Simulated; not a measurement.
# As2Rb2H4O8, a composed functional: a self-consistent calculation at fixed positions

Program: an electronic-structure code (development build), plane waves with its own PAW datasets. The cell is a known structure type with other elements put in, at an estimated volume, with no exact symmetry. It was generated, and needn't be a real material.

## Input

Lengths are in Å, energies in eV and positions fractional. Keys for the starting density, mixing and convergence are left out.

```yaml
crystal:
  lattice:
    - [0.02050696, 5.65601759, 3.96363346]
    - [0.08326149, -5.66789206, 3.98038603]
    - [5.79263349, -0.02660761, -3.8960886]
  atoms:
    - { symbol: As, position: [0.00269, 0.003684, 0.009389] }
    - { symbol: As, position: [0.72376, 0.24332, 0.481002] }
    - { symbol: Rb, position: [0.476692, 0.470489, 0.986556] }
    - { symbol: Rb, position: [0.233475, 0.745455, 0.496668] }
    - { symbol: H, position: [0.009331, 0.648247, 0.930686] }
    - { symbol: H, position: [0.725136, 0.100024, 0.101876] }
    - { symbol: H, position: [0.826956, 0.967013, 0.57914] }
    - { symbol: H, position: [0.393198, 0.253614, 0.420415] }
    - { symbol: O, position: [0.221552, 0.268721, 0.229045] }
    - { symbol: O, position: [0.022346, 0.950556, 0.759667] }
    - { symbol: O, position: [0.722853, 0.277959, 0.272974] }
    - { symbol: O, position: [0.005016, 0.448761, 0.721054] }
    - { symbol: O, position: [0.02346, 0.779894, 0.053229] }
    - { symbol: O, position: [0.707269, 0.960488, 0.946315] }
    - { symbol: O, position: [0.708641, 0.987847, 0.428192] }
    - { symbol: O, position: [0.529767, 0.283096, 0.552491] }
kpoints:
  mp_grid: { grid: [3, 3, 3], shift: [0.0, 0.0, 0.0] }
magnetization:
  spin_polarized: false
scf:
  occupations: { method: fermi_dirac }
  lower_state_search: "off"
hamiltonian:
  pseudopotentials: { kind: paw }
  xc: { exchange: { rpbe: 0.63, slater: 0.37 }, correlation: pbe }
basis:
  ecutwfc: 420
```

## Result

- Free energy: -20623.4158 eV per cell, -1288.9635 eV per atom (its zero depends on the PAW datasets)
- Energy extrapolated to zero smearing: -20623.4158 eV per cell
- Valence electrons: 100
- k-points at the start of the run: 14
- Spin: not polarised

Electrons near each atom are the smooth valence density's integral over a sphere (radii in Å: As 1.40, Rb 1.40, H 0.66, O 0.95). The spheres may overlap, only waves up to 11 Å⁻¹ are summed, and the values aren't ionic charges.

| Atom | Electrons |
|---|---|
| As 1 | 16.14 |
| As 2 | 17.52 |
| Rb 3 | 7.44 |
| Rb 4 | 7.43 |
| H 5 | 0.99 |
| H 6 | 0.75 |
| H 7 | 0.64 |
| H 8 | 1.02 |
| O 9 | 5.71 |
| O 10 | 5.68 |
| O 11 | 5.96 |
| O 12 | 5.65 |
| O 13 | 5.93 |
| O 14 | 5.71 |
| O 15 | 5.86 |
| O 16 | 5.99 |

Long-wave Fourier components of the smooth valence density, as its integral over the cell times exp(-iG·r), in electrons:

| h k l | d, Å | Re | Im |
|---|---|---|---|
| 0 0 1 | 5.843 | -0.49 | -2.48 |
| 0 1 0 | 5.756 | 16.5 | -17.4 |
| 1 0 0 | 5.713 | 13.6 | 15.6 |
| 1 -1 0 | 5.662 | -0.93 | -3.10 |
| 1 0 -1 | 5.641 | 15.8 | -17.1 |
| 0 1 -1 | 5.622 | 18.7 | 18.0 |
| 1 -1 -1 | 4.089 | 35.5 | 0.39 |
| 1 -1 1 | 4.044 | 36.5 | 3.33 |
| 1 1 -1 | 3.971 | -2.38 | 0.08 |
| 0 1 1 | 3.384 | -0.30 | 14.2 |
| 1 0 1 | 3.363 | 17.9 | -2.30 |
| 1 1 0 | 3.325 | 28.8 | 22.4 |
| 1 0 -2 | 3.318 | 3.53 | 17.9 |
| 0 1 -2 | 3.303 | 13.0 | -2.05 |

This state isn't known to be the ground state.
